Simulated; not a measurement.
# YbPt, ωPBEh: a self-consistent calculation at fixed positions

Program: an electronic-structure code (development build), plane waves with its own PAW datasets. The cell is a known structure type with other elements put in, at an estimated volume. It was generated, and needn't be a real material.

## Input

Lengths are in Å, energies in eV and positions fractional. Keys for the starting density, mixing and convergence are left out.

```yaml
crystal:
  lattice:
    - [0.0, 2.603178, 2.603178]
    - [2.603178, 0.0, 2.603178]
    - [2.603178, 2.603178, 0.0]
  atoms:
    - { symbol: Yb, position: [0.0, 0.0, 0.0] }
    - { symbol: Pt, position: [0.5, 0.5, 0.5] }
kpoints:
  mp_grid: { grid: [4, 4, 4], shift: [0, 0, 0] }
magnetization:
  spin_polarized: false
scf:
  occupations: { method: fermi_dirac, width: 0.0433 }
hamiltonian:
  pseudopotentials: { kind: paw }
  xc: wpbeh
basis:
  ecutwfc: 420
```

## Result

The hybrid ran on the mesh above. Its free energy and density were then corrected to a 6×6×6 mesh, by adding the change that a PBE run showed between the two meshes.

- Free energy: -26298.9918 eV per cell, -13149.4959 eV per atom (its zero depends on the PAW datasets)
- Valence electrons: 42
- k-points at the start of the run: 8
- Spin: not polarised

Electrons near each atom are the smooth valence density's integral over a sphere (radii in Å: Yb 1.40, Pt 1.40). The spheres may overlap, only waves up to 11 Å⁻¹ are summed, and the values aren't ionic charges.

| Atom | Electrons |
|---|---|
| Yb 1 | 22.73 |
| Pt 2 | 17.42 |

Long-wave Fourier components of the smooth valence density, as the integral over the cell of the density times exp(-iG·r), in electrons:

| h k l | d, Å | Re | Im |
|---|---|---|---|
| 0 0 1 | 3.006 | 5.59 | 0.00 |
| 0 1 0 | 3.006 | 5.59 | 0.00 |
| 1 0 0 | 3.006 | 5.59 | 0.00 |
| 1 1 1 | 3.006 | 5.59 | 0.00 |
| 0 1 1 | 2.603 | 24.5 | 0.00 |
| 1 0 1 | 2.603 | 24.5 | 0.00 |
| 1 1 0 | 2.603 | 24.5 | 0.00 |
| 0 1 -1 | 1.841 | 16.3 | 0.00 |
| 1 0 -1 | 1.841 | 16.3 | 0.00 |
| 1 1 2 | 1.841 | 16.3 | 0.00 |
| 1 2 1 | 1.841 | 16.3 | 0.00 |
| 1 -1 0 | 1.841 | 16.3 | 0.00 |
| 2 1 1 | 1.841 | 16.3 | 0.00 |
| 0 1 2 | 1.570 | 4.88 | 0.00 |

This state isn't known to be the ground state.
